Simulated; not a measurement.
# Tm2N2, PBE +U: a self-consistent calculation at fixed positions

Program: an electronic-structure code (development build), plane waves with its own PAW datasets. The cell is a known structure type with other elements put in, at an estimated volume. It was generated, and needn't be a real material.

## Input

Lengths are in Å, energies in eV and positions fractional. Keys for the starting density, mixing and convergence are left out.

```yaml
crystal:
  lattice:
    - [2.43353148, 2.43353148, 0.0]
    - [-2.43353148, 2.43353148, 0.0]
    - [0.0, 0.0, 4.86706295]
  symmetry: { detect: false, time_reversal: true }
  atoms:
    - { symbol: Tm, position: [0.0, 0.0, 0.0], spin: 2.0 }
    - { symbol: Tm, position: [0.5, 0.5, 0.5], spin: -2.0 }
    - { symbol: "N", position: [0.0, 0.0, 0.5] }
    - { symbol: "N", position: [0.5, 0.5, 0.0] }
kpoints:
  mp_grid: { grid: [5, 5, 4], shift: [0.5, 0.5, 0.0] }
magnetization:
  spin_polarized: true
scf:
  occupations: { method: fermi_dirac, width: 0.0135 }
  lower_state_search: "off"
hamiltonian:
  pseudopotentials: { kind: paw }
  xc: pbe
  hubbard:
    projectors: all-electron-ortho-atomic
    sites: [{ l: f, u_eff: 6.3, site: 0 }, { l: f, u_eff: 6.3, site: 1 }]
basis:
  ecutwfc: 420
```

## Result

- Free energy: -26595.4974 eV per cell, -6648.8743 eV per atom (its zero depends on the PAW datasets)
- Energy extrapolated to zero smearing: -26595.4974 eV per cell
- Valence electrons: 56
- k-points at the start of the run: 51
- Spin: collinear
- Total spin moment of the cell: about 0.0 μB

Electrons near each atom are the smooth valence density's integral over a sphere (radii in Å: Tm 1.40, N 1.02). The spheres may overlap, only waves up to 11 Å⁻¹ are summed, and the values aren't ionic charges. The spin moments are the program's own, from other spheres that don't overlap.

| Atom | Electrons | Spin moment, μB |
|---|---|---|
| Tm 1 | 20.84 | 1.98 |
| Tm 2 | 20.84 | -1.98 |
| N 3 | 4.80 | 0.01 |
| N 4 | 4.80 | -0.01 |

Long-wave Fourier components of the smooth valence density, as its integral over the cell times exp(-iG·r), in electrons:

| h k l | d, Å | Re | Im |
|---|---|---|---|
| 0 1 1 | 2.810 | 23.4 | 0.00 |
| 0 1 -1 | 2.810 | 23.4 | 0.00 |
| 1 0 1 | 2.810 | 23.4 | 0.00 |
| 1 0 -1 | 2.810 | 23.4 | 0.00 |
| 1 1 0 | 2.433 | 32.8 | 0.00 |
| 1 -1 0 | 2.433 | 32.8 | 0.00 |
| 0 0 2 | 2.433 | 32.8 | 0.00 |
| 0 2 0 | 1.721 | 22.2 | 0.00 |
| 2 0 0 | 1.721 | 22.2 | 0.00 |
| 1 1 2 | 1.721 | 22.2 | 0.00 |
| 1 1 -2 | 1.721 | 22.2 | 0.00 |
| 1 -1 2 | 1.721 | 22.2 | 0.00 |
| 1 -1 -2 | 1.721 | 22.2 | 0.00 |
| 1 2 1 | 1.468 | 13.7 | 0.00 |

This state isn't known to be the ground state. An open f shell has many self-consistent states, and a run often ends in a higher one.
